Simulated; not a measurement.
# Cl8Sc6Co, PBEsol: a self-consistent calculation at fixed positions

Program: an electronic-structure code (development build), plane waves with its own PAW datasets. The cell is a known structure type with other elements put in, then strained and with its atoms displaced. It was generated, and needn't be a real material.

## Input

Lengths are in Å, energies in eV and positions fractional. Keys for the starting density, mixing and convergence are left out.

```yaml
crystal:
  lattice:
    - [0.100327, 5.442285, 5.275026]
    - [5.401977, 0.137491, 5.237863]
    - [5.597509, 5.600654, -0.058041]
  atoms:
    - { symbol: Cl, position: [0.770793, 0.217941, 0.237931] }
    - { symbol: Cl, position: [0.262178, 0.742667, 0.240967] }
    - { symbol: Cl, position: [0.202996, 0.783941, 0.735832] }
    - { symbol: Cl, position: [0.771248, 0.247793, 0.771275] }
    - { symbol: Cl, position: [0.253588, 0.243979, 0.764412] }
    - { symbol: Cl, position: [0.741715, 0.737056, 0.267169] }
    - { symbol: Cl, position: [0.236716, 0.243437, 0.273947] }
    - { symbol: Cl, position: [0.769916, 0.721321, 0.755368] }
    - { symbol: Sc, position: [0.47241, 0.037574, 0.009099] }
    - { symbol: Sc, position: [0.486478, 0.977432, 0.516053] }
    - { symbol: Sc, position: [0.963359, 0.527556, 0.539727] }
    - { symbol: Sc, position: [0.989089, 0.456762, 0.975549] }
    - { symbol: Sc, position: [0.500853, 0.472609, 0.017802] }
    - { symbol: Sc, position: [0.969239, 0.981949, 0.523745] }
    - { symbol: Co, position: [0.969088, 0.039067, 0.975065] }
kpoints:
  mp_grid: { grid: [3, 3, 3], shift: [0.5, 0.0, 0.0] }
magnetization:
  spin_polarized: false
scf:
  occupations: { method: fermi_dirac, width: 0.0387 }
  lower_state_search: "off"
hamiltonian:
  pseudopotentials: { kind: paw }
  xc: pbesol
basis:
  ecutwfc: 420
```

## Result

- Free energy: -26261.3076 eV per cell, -1750.7538 eV per atom (its zero depends on the PAW datasets)
- Energy extrapolated to zero smearing: -26261.2772 eV per cell
- Valence electrons: 139
- k-points at the start of the run: 14
- Spin: not polarised

Electrons near each atom are the smooth valence density's integral over a sphere (radii in Å: Cl 1.28, Sc 1.40, Co 1.39). The spheres may overlap, only waves up to 11 Å⁻¹ are summed, and the values aren't ionic charges.

| Atom | Electrons |
|---|---|
| Cl 1 | 6.32 |
| Cl 2 | 6.23 |
| Cl 3 | 6.27 |
| Cl 4 | 6.38 |
| Cl 5 | 6.33 |
| Cl 6 | 6.20 |
| Cl 7 | 6.28 |
| Cl 8 | 6.50 |
| Sc 9 | 9.55 |
| Sc 10 | 9.52 |
| Sc 11 | 9.79 |
| Sc 12 | 9.82 |
| Sc 13 | 9.56 |
| Sc 14 | 9.66 |
| Co 15 | 16.47 |

Long-wave Fourier components of the smooth valence density, as its integral over the cell times exp(-iG·r), in electrons:

| h k l | d, Å | Re | Im |
|---|---|---|---|
| 0 0 1 | 6.383 | 16.1 | 7.13 |
| 1 1 1 | 6.291 | 17.9 | -3.51 |
| 1 0 0 | 6.145 | 18.7 | 5.46 |
| 0 1 0 | 6.088 | 16.5 | -6.23 |
| 1 0 1 | 5.447 | -3.70 | 10.7 |
| 0 1 1 | 5.443 | -2.53 | -13.7 |
| 1 1 0 | 5.285 | -2.15 | -3.34 |
| 1 1 2 | 3.959 | 1.27 | 0.22 |
| 1 0 -1 | 3.825 | 0.43 | -8.47 |
| 0 1 -1 | 3.799 | -1.68 | -14.2 |
| 2 1 1 | 3.787 | 0.08 | 0.15 |
| 1 2 1 | 3.759 | -1.90 | 5.55 |
| 1 -1 0 | 3.750 | -0.20 | 0.05 |
| 0 1 2 | 3.341 | 17.1 | -2.90 |

This state isn't known to be the ground state.
